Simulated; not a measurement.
# Zn4Ho2, PBE: a self-consistent calculation at fixed positions

Program: an electronic-structure code (development build), plane waves with its own PAW datasets. The cell matches entry 1523448 of the Crystallography Open Database, at 1.017 times its volume per atom.

## Input

Lengths are in Å, energies in eV and positions fractional. Keys for the starting density, mixing and convergence are left out.

```yaml
crystal:
  lattice:
    - [-2.247561, 3.543805, 3.826887]
    - [4.495122, 0.0, 0.0]
    - [2.247561, 3.543805, -3.826887]
  atoms:
    - { symbol: Zn, position: [0.197, 0.162, 0.873] }
    - { symbol: Zn, position: [0.627, 0.162, 0.303] }
    - { symbol: Zn, position: [0.803, 0.838, 0.127] }
    - { symbol: Zn, position: [0.373, 0.838, 0.697] }
    - { symbol: Ho, position: [0.782, 0.532, 0.718] }
    - { symbol: Ho, position: [0.218, 0.468, 0.282] }
kpoints:
  mp_grid: { grid: [4, 5, 4], shift: [0.5, 0.5, 0.5] }
magnetization:
  spin_polarized: false
scf:
  occupations: { method: fermi_dirac }
  lower_state_search: "off"
hamiltonian:
  pseudopotentials: { kind: paw }
  xc: pbe
basis:
  ecutwfc: 420
```

## Result

- Free energy: -35912.4285 eV per cell, -5985.4048 eV per atom (its zero depends on the PAW datasets)
- Energy extrapolated to zero smearing: -35911.7387 eV per cell
- Valence electrons: 90
- k-points at the start of the run: 26
- Spin: not polarised

Electrons near each atom are the smooth valence density's integral over a sphere (radii in Å: Zn 1.40, Ho 1.40). The spheres may overlap, only waves up to 11 Å⁻¹ are summed, and the values aren't ionic charges.

| Atom | Electrons |
|---|---|
| Zn 1 | 11.33 |
| Zn 2 | 11.33 |
| Zn 3 | 11.33 |
| Zn 4 | 11.33 |
| Ho 5 | 18.95 |
| Ho 6 | 18.95 |

Long-wave Fourier components of the smooth valence density, as its integral over the cell times exp(-iG·r), in electrons:

| h k l | d, Å | Re | Im |
|---|---|---|---|
| 0 0 1 | 5.200 | 0.76 | 0.00 |
| 1 0 0 | 5.200 | -0.76 | 0.00 |
| 0 1 0 | 3.876 | -10.8 | 0.00 |
| 1 -1 -1 | 3.876 | -10.8 | 0.00 |
| 1 0 -1 | 3.827 | 11.8 | 0.00 |
| 1 0 1 | 3.544 | 3.30 | 0.00 |
| 1 -1 -2 | 2.695 | 16.0 | 0.00 |
| 2 -1 -1 | 2.695 | -16.0 | 0.00 |
| 0 1 -1 | 2.695 | 16.0 | 0.00 |
| 1 1 0 | 2.695 | -16.0 | 0.00 |
| 1 1 1 | 2.615 | 38.8 | 0.00 |
| 0 1 2 | 2.615 | 38.8 | 0.00 |
| 1 -1 1 | 2.615 | 38.8 | 0.00 |
| 2 -1 0 | 2.615 | 38.8 | 0.00 |

This state isn't known to be the ground state.
